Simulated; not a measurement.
# Ni4Zr4B7Si, a composed functional: a self-consistent calculation at fixed positions

Program: an electronic-structure code (development build), plane waves with its own PAW datasets. The cell is a crystal's, with a point defect. It was generated, and needn't be a real material.

## Input

Lengths are in Å, energies in eV and positions fractional. Keys for the starting density, mixing and convergence are left out.

```yaml
crystal:
  lattice:
    - [6.182985, 0.064176, 0.053621]
    - [0.032975, 3.234515, 0.001556]
    - [0.072528, 0.004096, 8.614408]
  atoms:
    - { symbol: Ni, position: [0.997418, 0.229834, 0.628057] }
    - { symbol: Ni, position: [0.494748, 0.74893, 0.123624] }
    - { symbol: Ni, position: [0.487827, 0.234309, 0.883932] }
    - { symbol: Ni, position: [0.992842, 0.662217, 0.389317] }
    - { symbol: Zr, position: [0.128187, 0.244962, 0.145243] }
    - { symbol: Zr, position: [0.355433, 0.749604, 0.60002] }
    - { symbol: Zr, position: [0.661682, 0.27287, 0.378954] }
    - { symbol: Zr, position: [0.837897, 0.694529, 0.877208] }
    - { symbol: B, position: [0.174489, 0.315608, 0.829227] }
    - { symbol: B, position: [0.32524, 0.718151, 0.360342] }
    - { symbol: B, position: [0.66036, 0.280038, 0.661576] }
    - { symbol: B, position: [0.81113, 0.735762, 0.15894] }
    - { symbol: B, position: [0.268116, 0.190977, 0.403005] }
    - { symbol: Si, position: [0.249301, 0.763, 0.932759] }
    - { symbol: B, position: [0.727313, 0.261105, 0.101261] }
    - { symbol: B, position: [0.74516, 0.761659, 0.596216] }
kpoints:
  mp_grid: { grid: [3, 6, 2], shift: [0.5, 0.5, 0.0] }
magnetization:
  spin_polarized: false
scf:
  occupations: { method: fermi_dirac }
  lower_state_search: "off"
hamiltonian:
  pseudopotentials: { kind: paw }
  xc:
    exchange: { pbe: { weight: 1.0, kappa: 0.691, mu: 0.2708 } }
    correlation: pbesol
basis:
  ecutwfc: 420
```

## Result

- Free energy: -42085.4089 eV per cell, -2630.3381 eV per atom (its zero depends on the PAW datasets)
- Energy extrapolated to zero smearing: -42085.3148 eV per cell
- Valence electrons: 145
- k-points at the start of the run: 18
- Spin: not polarised

Electrons near each atom are the smooth valence density's integral over a sphere (radii in Å: Ni 1.38, Zr 1.40, B 1.15, Si 1.40). The spheres may overlap, only waves up to 11 Å⁻¹ are summed, and the values aren't ionic charges.

| Atom | Electrons |
|---|---|
| Ni 1 | 18.09 |
| Ni 2 | 18.31 |
| Ni 3 | 18.36 |
| Ni 4 | 18.16 |
| Zr 5 | 10.39 |
| Zr 6 | 10.51 |
| Zr 7 | 10.37 |
| Zr 8 | 10.29 |
| B 9 | 3.38 |
| B 10 | 3.52 |
| B 11 | 3.21 |
| B 12 | 3.29 |
| B 13 | 3.37 |
| Si 14 | 4.75 |
| B 15 | 3.21 |
| B 16 | 3.19 |

Long-wave Fourier components of the smooth valence density, as its integral over the cell times exp(-iG·r), in electrons:

| h k l | d, Å | Re | Im |
|---|---|---|---|
| 0 0 1 | 8.614 | -1.83 | -1.24 |
| 1 0 0 | 6.181 | -0.32 | 0.54 |
| 1 0 1 | 5.063 | -29.6 | 0.10 |
| 1 0 -1 | 4.982 | -29.3 | -0.91 |
| 0 0 2 | 4.307 | 5.60 | 0.02 |
| 1 0 2 | 3.562 | -13.1 | -1.29 |
| 1 0 -2 | 3.506 | 7.25 | -0.28 |
| 0 1 0 | 3.234 | -8.09 | -2.19 |
| 2 0 0 | 3.091 | 38.8 | 4.05 |
| 0 1 1 | 3.028 | 25.4 | 4.89 |
| 0 1 -1 | 3.027 | -17.5 | -5.55 |
| 2 0 1 | 2.925 | -10.4 | 0.14 |
| 2 0 -1 | 2.893 | 12.3 | -0.82 |
| 1 1 0 | 2.890 | -7.65 | -6.41 |

This state isn't known to be the ground state.
